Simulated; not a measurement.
# F8W2K4, a composed functional: a self-consistent calculation at fixed positions

Program: an electronic-structure code (development build), plane waves with its own PAW datasets. The cell is a known structure type with other elements put in, at an estimated volume. It was generated, and needn't be a real material.

## Input

Lengths are in Å, energies in eV and positions fractional. Keys for the starting density, mixing and convergence are left out.

```yaml
crystal:
  lattice:
    - [0.0, 6.33337224, 0.0]
    - [6.42673897, -3.16668561, 0.0]
    - [3.43313314, 0.0, -7.05146567]
  atoms:
    - { symbol: F, position: [0.336, 0.672, 0.623] }
    - { symbol: F, position: [0.664, 0.328, 0.377] }
    - { symbol: W, position: [0.1755, 0.351, 0.7725] }
    - { symbol: W, position: [0.8245, 0.649, 0.2275] }
    - { symbol: F, position: [0.084, 0.168, 0.649] }
    - { symbol: F, position: [0.916, 0.832, 0.351] }
    - { symbol: F, position: [0.38, 0.282, 0.926] }
    - { symbol: F, position: [0.098, 0.718, 0.074] }
    - { symbol: F, position: [0.62, 0.718, 0.074] }
    - { symbol: F, position: [0.902, 0.282, 0.926] }
    - { symbol: K, position: [0.846, 0.692, 0.741] }
    - { symbol: K, position: [0.154, 0.308, 0.259] }
    - { symbol: K, position: [0.51, 0.02, 0.765] }
    - { symbol: K, position: [0.49, 0.98, 0.235] }
kpoints:
  mp_grid: { grid: [3, 3, 3], shift: [0.0, 0.5, 0.5] }
magnetization:
  spin_polarized: false
scf:
  occupations: { method: gaussian, width: 0.0292 }
  lower_state_search: "off"
hamiltonian:
  pseudopotentials: { kind: paw }
  xc: { exchange: rpw86, correlation: pbe }
basis:
  ecutwfc: 420
```

## Result

- Free energy: -33658.6250 eV per cell, -2404.1875 eV per atom (its zero depends on the PAW datasets)
- Energy extrapolated to zero smearing: -33658.6122 eV per cell
- Valence electrons: 120
- k-points at the start of the run: 10
- Spin: not polarised

Electrons near each atom are the smooth valence density's integral over a sphere (radii in Å: F 0.96, W 1.40, K 1.40). The spheres may overlap, only waves up to 11 Å⁻¹ are summed, and the values aren't ionic charges.

| Atom | Electrons |
|---|---|
| F 1 | 6.76 |
| F 2 | 6.76 |
| W 3 | 13.45 |
| W 4 | 13.45 |
| F 5 | 6.79 |
| F 6 | 6.79 |
| F 7 | 6.77 |
| F 8 | 6.77 |
| F 9 | 6.77 |
| F 10 | 6.77 |
| K 11 | 7.82 |
| K 12 | 7.82 |
| K 13 | 7.81 |
| K 14 | 7.81 |

Long-wave Fourier components of the smooth valence density, as its integral over the cell times exp(-iG·r), in electrons:

| h k l | d, Å | Re | Im |
|---|---|---|---|
| 0 0 1 | 7.051 | 10.4 | 0.00 |
| 0 1 1 | 5.916 | 14.9 | 0.00 |
| 0 1 0 | 5.778 | -9.32 | 0.00 |
| 1 -1 0 | 5.554 | 9.58 | 0.00 |
| 1 0 0 | 5.554 | 9.58 | 0.00 |
| 1 0 1 | 4.892 | 18.7 | 0.00 |
| 1 -1 -1 | 4.892 | 18.7 | 0.00 |
| 1 -1 1 | 3.975 | -19.4 | 0.00 |
| 1 0 -1 | 3.975 | -19.4 | 0.00 |
| 0 1 2 | 3.851 | 23.2 | 0.00 |
| 0 1 -1 | 3.739 | -19.7 | 0.00 |
| 1 -2 -1 | 3.531 | -9.81 | 0.00 |
| 1 1 1 | 3.531 | -9.81 | 0.00 |
| 0 0 2 | 3.526 | -27.8 | 0.00 |

This state isn't known to be the ground state.
